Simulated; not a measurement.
# Pd4Ca2, PBEsol with spin-orbit coupling: a self-consistent calculation at fixed positions

Program: an electronic-structure code (development build), plane waves with its own PAW datasets. The cell is strained, with displaced atoms. It was generated, and needn't be a real material.

## Input

Lengths are in Å, energies in eV and positions fractional. Keys for the starting density, mixing and convergence are left out.

```yaml
crystal:
  lattice:
    - [-2.241257, 6.437401, 4.959591]
    - [4.205499, -0.03758, -0.070552]
    - [2.166097, 2.031391, -4.844464]
  atoms:
    - { symbol: Pd, position: [0.365184, 0.276088, 0.869173], spin: 1, spin_axis: [0.38121, 0.3575, -0.85257] }
    - { symbol: Pd, position: [0.858722, 0.279055, 0.356804], spin: 1, spin_axis: [0.38121, 0.3575, -0.85257] }
    - { symbol: Pd, position: [0.122164, 0.746232, 0.63203], spin: 1, spin_axis: [0.38121, 0.3575, -0.85257] }
    - { symbol: Pd, position: [0.628613, 0.744924, 0.122826], spin: 1, spin_axis: [0.38121, 0.3575, -0.85257] }
    - { symbol: Ca, position: [0.006033, 0.997862, 0.013713] }
    - { symbol: Ca, position: [0.488705, 0.017013, 0.494477] }
kpoints:
  mp_grid: { grid: [3, 5, 4], shift: [0.5, 0.0, 0.0] }
magnetization:
  noncollinear: true
  spin_orbit: true
scf:
  occupations: { method: fermi_dirac }
hamiltonian:
  pseudopotentials: { kind: paw_fr }
  xc: pbesol
basis:
  ecutwfc: 420
```

## Result

- Free energy: -31221.7920 eV per cell, -5203.6320 eV per atom (its zero depends on the PAW datasets)
- Energy extrapolated to zero smearing: -31221.7361 eV per cell
- Valence electrons: 92
- k-points at the start of the run: 60
- Spin: spinor wavefunctions, with every site's spin moment under 0.01 μB

Electrons near each atom are the smooth valence density's integral over a sphere (radii in Å: Pd 1.40, Ca 1.40). The spheres may overlap, only waves up to 11 Å⁻¹ are summed, and the values aren't ionic charges.

| Atom | Electrons |
|---|---|
| Pd 1 | 17.04 |
| Pd 2 | 17.03 |
| Pd 3 | 17.03 |
| Pd 4 | 17.04 |
| Ca 5 | 8.33 |
| Ca 6 | 8.32 |

Long-wave Fourier components of the smooth valence density, as its integral over the cell times exp(-iG·r), in electrons:

| h k l | d, Å | Re | Im |
|---|---|---|---|
| 1 0 0 | 7.833 | -0.02 | -0.04 |
| 0 0 1 | 5.063 | 1.53 | -1.08 |
| 1 0 -1 | 4.835 | -45.6 | 0.06 |
| 2 0 0 | 3.917 | 8.66 | 0.07 |
| 1 -1 -1 | 3.903 | 18.7 | 1.60 |
| 1 0 1 | 3.840 | 17.9 | 0.26 |
| 0 1 0 | 3.809 | 7.62 | -0.21 |
| 1 -1 0 | 3.691 | 0.14 | -2.66 |
| 0 1 1 | 3.683 | -1.25 | 0.11 |
| 2 0 -1 | 3.554 | -1.20 | -1.89 |
| 2 -1 -1 | 3.329 | -1.01 | 0.25 |
| 1 1 0 | 3.210 | -0.09 | 0.49 |
| 2 -1 0 | 3.008 | -34.1 | -6.06 |
| 1 1 1 | 2.957 | -34.8 | -0.49 |

This state isn't known to be the ground state.
